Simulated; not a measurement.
# Li4Lu4O8, a composed functional: a self-consistent calculation at fixed positions

Program: an electronic-structure code (development build), plane waves with its own PAW datasets. The cell is a known structure type with other elements put in, at an estimated volume. It was generated, and needn't be a real material.

## Input

Lengths are in Å, energies in eV and positions fractional. Keys for the starting density, mixing and convergence are left out.

```yaml
crystal:
  lattice:
    - [6.054764, 0.0, 0.0]
    - [0.0, 6.010924, 0.0]
    - [-2.996148, 0.0, 5.356581]
  atoms:
    - { symbol: Li, position: [0.25, 0.625, 0.0] }
    - { symbol: Li, position: [0.75, 0.125, 0.5] }
    - { symbol: Li, position: [0.75, 0.375, 0.0] }
    - { symbol: Li, position: [0.25, 0.875, 0.5] }
    - { symbol: Lu, position: [0.25, 0.125, 0.0] }
    - { symbol: Lu, position: [0.75, 0.625, 0.5] }
    - { symbol: Lu, position: [0.75, 0.875, 0.0] }
    - { symbol: Lu, position: [0.25, 0.375, 0.5] }
    - { symbol: O, position: [0.0, 0.15, 0.2] }
    - { symbol: O, position: [0.0, 0.65, 0.3] }
    - { symbol: O, position: [0.0, 0.85, 0.8] }
    - { symbol: O, position: [0.0, 0.35, 0.7] }
    - { symbol: O, position: [0.45, 0.1, 0.75] }
    - { symbol: O, position: [0.55, 0.6, 0.75] }
    - { symbol: O, position: [0.55, 0.9, 0.25] }
    - { symbol: O, position: [0.45, 0.4, 0.25] }
kpoints:
  mp_grid: { grid: [4, 3, 4], shift: [0.5, 0.0, 0.0] }
magnetization:
  spin_polarized: false
scf:
  occupations: { method: fermi_dirac }
  lower_state_search: "off"
hamiltonian:
  pseudopotentials: { kind: paw }
  xc: { exchange: r2scan, correlation: pbe }
basis:
  ecutwfc: 500
```

## Result

- Free energy: -64365.2620 eV per cell, -4022.8289 eV per atom (its zero depends on the PAW datasets)
- Energy extrapolated to zero smearing: -64365.2620 eV per cell
- Valence electrons: 160
- k-points at the start of the run: 16
- Spin: not polarised

Electrons near each atom are the smooth valence density's integral over a sphere (radii in Å: Li 1.40, Lu 1.40, O 0.95). The spheres may overlap, only waves up to 11 Å⁻¹ are summed, and the values aren't ionic charges.

| Atom | Electrons |
|---|---|
| Li 1 | 3.18 |
| Li 2 | 3.18 |
| Li 3 | 3.18 |
| Li 4 | 3.18 |
| Lu 5 | 23.15 |
| Lu 6 | 23.15 |
| Lu 7 | 23.15 |
| Lu 8 | 23.15 |
| O 9 | 5.77 |
| O 10 | 5.77 |
| O 11 | 5.77 |
| O 12 | 5.77 |
| O 13 | 5.77 |
| O 14 | 5.77 |
| O 15 | 5.77 |
| O 16 | 5.77 |

Long-wave Fourier components of the smooth valence density, as its integral over the cell times exp(-iG·r), in electrons:

| h k l | d, Å | Re | Im |
|---|---|---|---|
| 1 0 0 | 5.284 | 1.18 | 0.00 |
| 0 1 1 | 3.999 | 53.6 | 0.00 |
| 0 1 -1 | 3.999 | 53.6 | 0.00 |
| 1 1 0 | 3.969 | -53.5 | 0.00 |
| 1 -1 0 | 3.969 | 53.5 | 0.00 |
| 1 1 -1 | 3.958 | -1.50 | 0.00 |
| 1 -1 -1 | 3.958 | -1.50 | 0.00 |
| 1 0 -2 | 3.068 | 2.76 | 0.00 |
| 1 1 1 | 2.744 | 7.55 | 0.00 |
| 1 -1 1 | 2.744 | 7.55 | 0.00 |
| 1 1 -2 | 2.733 | -29.7 | 0.00 |
| 1 -1 -2 | 2.733 | 29.7 | 0.00 |
| 2 1 -1 | 2.704 | -29.5 | 0.00 |
| 2 -1 -1 | 2.704 | -29.5 | 0.00 |

This state isn't known to be the ground state.
